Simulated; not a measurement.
# Cu4Si4, PBE: a self-consistent calculation at fixed positions

Program: an electronic-structure code (development build), plane waves with its own PAW datasets. The cell is a known structure type with other elements put in, then strained and with its atoms displaced. It was generated, and needn't be a real material.

## Input

Lengths are in Å, energies in eV and positions fractional. Keys for the starting density, mixing and convergence are left out.

```yaml
crystal:
  lattice:
    - [4.738645, -0.024899, -0.014494]
    - [-0.024899, 4.629401, 0.006076]
    - [-0.014494, 0.006076, 4.535389]
  atoms:
    - { symbol: Cu, position: [0.116037, 0.092553, 0.124737] }
    - { symbol: Cu, position: [0.354802, 0.874812, 0.615814] }
    - { symbol: Cu, position: [0.611042, 0.320015, 0.898928] }
    - { symbol: Cu, position: [0.882845, 0.62967, 0.372232] }
    - { symbol: Si, position: [0.868553, 0.876252, 0.858147] }
    - { symbol: Si, position: [0.670981, 0.154143, 0.349896] }
    - { symbol: Si, position: [0.326787, 0.662956, 0.17152] }
    - { symbol: Si, position: [0.167591, 0.373709, 0.646327] }
kpoints:
  mp_grid: { grid: [4, 4, 4], shift: [0.0, 0.5, 0.5] }
magnetization:
  spin_polarized: false
scf:
  occupations: { method: fermi_dirac }
  lower_state_search: "off"
hamiltonian:
  pseudopotentials: { kind: paw }
  xc: pbe
basis:
  ecutwfc: 420
```

## Result

- Free energy: -29040.0899 eV per cell, -3630.0112 eV per atom (its zero depends on the PAW datasets)
- Energy extrapolated to zero smearing: -29040.0396 eV per cell
- Valence electrons: 92
- k-points at the start of the run: 32
- Spin: not polarised

Electrons near each atom are the smooth valence density's integral over a sphere (radii in Å: Cu 1.40, Si 1.40). The spheres may overlap, only waves up to 11 Å⁻¹ are summed, and the values aren't ionic charges.

| Atom | Electrons |
|---|---|
| Cu 1 | 19.31 |
| Cu 2 | 19.05 |
| Cu 3 | 18.97 |
| Cu 4 | 19.08 |
| Si 5 | 4.00 |
| Si 6 | 3.70 |
| Si 7 | 3.68 |
| Si 8 | 3.65 |

Long-wave Fourier components of the smooth valence density, as its integral over the cell times exp(-iG·r), in electrons:

| h k l | d, Å | Re | Im |
|---|---|---|---|
| 1 0 0 | 4.738 | 2.39 | -2.74 |
| 0 1 0 | 4.629 | 7.36 | -0.26 |
| 0 0 1 | 4.535 | 1.00 | -3.06 |
| 1 -1 0 | 3.329 | -4.60 | -31.3 |
| 1 1 0 | 3.294 | 5.16 | -19.0 |
| 1 0 -1 | 3.287 | -4.41 | 29.4 |
| 1 0 1 | 3.266 | 0.50 | -24.0 |
| 0 1 1 | 3.244 | 6.60 | -28.3 |
| 0 1 -1 | 3.235 | 0.23 | -31.9 |
| 1 -1 -1 | 2.692 | 20.2 | 17.4 |
| 1 -1 1 | 2.676 | 15.5 | -20.3 |
| 1 1 -1 | 2.668 | 24.4 | -9.71 |
| 1 1 1 | 2.662 | 18.2 | 19.1 |
| 2 0 0 | 2.369 | 1.20 | -0.13 |

This state isn't known to be the ground state.
